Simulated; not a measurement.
# HgSe, r2SCAN: a self-consistent calculation at fixed positions

Program: an electronic-structure code (development build), plane waves with its own PAW datasets. The cell matches entry 1011199 of the Crystallography Open Database, at 1.031 times its volume per atom.

## Input

Lengths are in Å, energies in eV and positions fractional. Keys for the starting density, mixing and convergence are left out.

```yaml
crystal:
  lattice:
    - [0.0, 3.050473, 3.050473]
    - [3.050473, 0.0, 3.050473]
    - [3.050473, 3.050473, 0.0]
  atoms:
    - { symbol: Hg, position: [0.0, 0.0, 0.0] }
    - { symbol: Se, position: [0.25, 0.25, 0.25] }
kpoints:
  mp_grid: { grid: [5, 5, 5], shift: [0.0, 0.0, 0.0] }
magnetization:
  spin_polarized: false
scf:
  occupations: { method: fermi_dirac, width: 0.019 }
  lower_state_search: "off"
hamiltonian:
  pseudopotentials: { kind: paw }
  xc: r2scan
basis:
  ecutwfc: 500
```

## Result

- Free energy: -19306.4237 eV per cell, -9653.2118 eV per atom (its zero depends on the PAW datasets)
- Energy extrapolated to zero smearing: -19306.4234 eV per cell
- Valence electrons: 36
- k-points at the start of the run: 10
- Spin: not polarised

Electrons near each atom are the smooth valence density's integral over a sphere (radii in Å: Hg 1.40, Se 1.40). The spheres may overlap, only waves up to 11 Å⁻¹ are summed, and the values aren't ionic charges.

| Atom | Electrons |
|---|---|
| Hg 1 | 18.62 |
| Se 2 | 15.05 |

Long-wave Fourier components of the smooth valence density, as its integral over the cell times exp(-iG·r), in electrons:

| h k l | d, Å | Re | Im |
|---|---|---|---|
| 0 0 1 | 3.522 | 14.0 | -11.9 |
| 0 1 0 | 3.522 | 14.0 | -11.9 |
| 1 0 0 | 3.522 | 14.0 | -11.9 |
| 1 1 1 | 3.522 | 14.0 | 11.9 |
| 0 1 1 | 3.050 | 1.67 | 0.00 |
| 1 0 1 | 3.050 | 1.67 | 0.00 |
| 1 1 0 | 3.050 | 1.67 | 0.00 |
| 0 1 -1 | 2.157 | 17.1 | 0.00 |
| 1 0 -1 | 2.157 | 17.1 | 0.00 |
| 1 1 2 | 2.157 | 17.1 | 0.00 |
| 1 2 1 | 2.157 | 17.1 | 0.00 |
| 1 -1 0 | 2.157 | 17.1 | 0.00 |
| 2 1 1 | 2.157 | 17.1 | 0.00 |
| 0 1 2 | 1.839 | 6.74 | 7.10 |

This state isn't known to be the ground state.
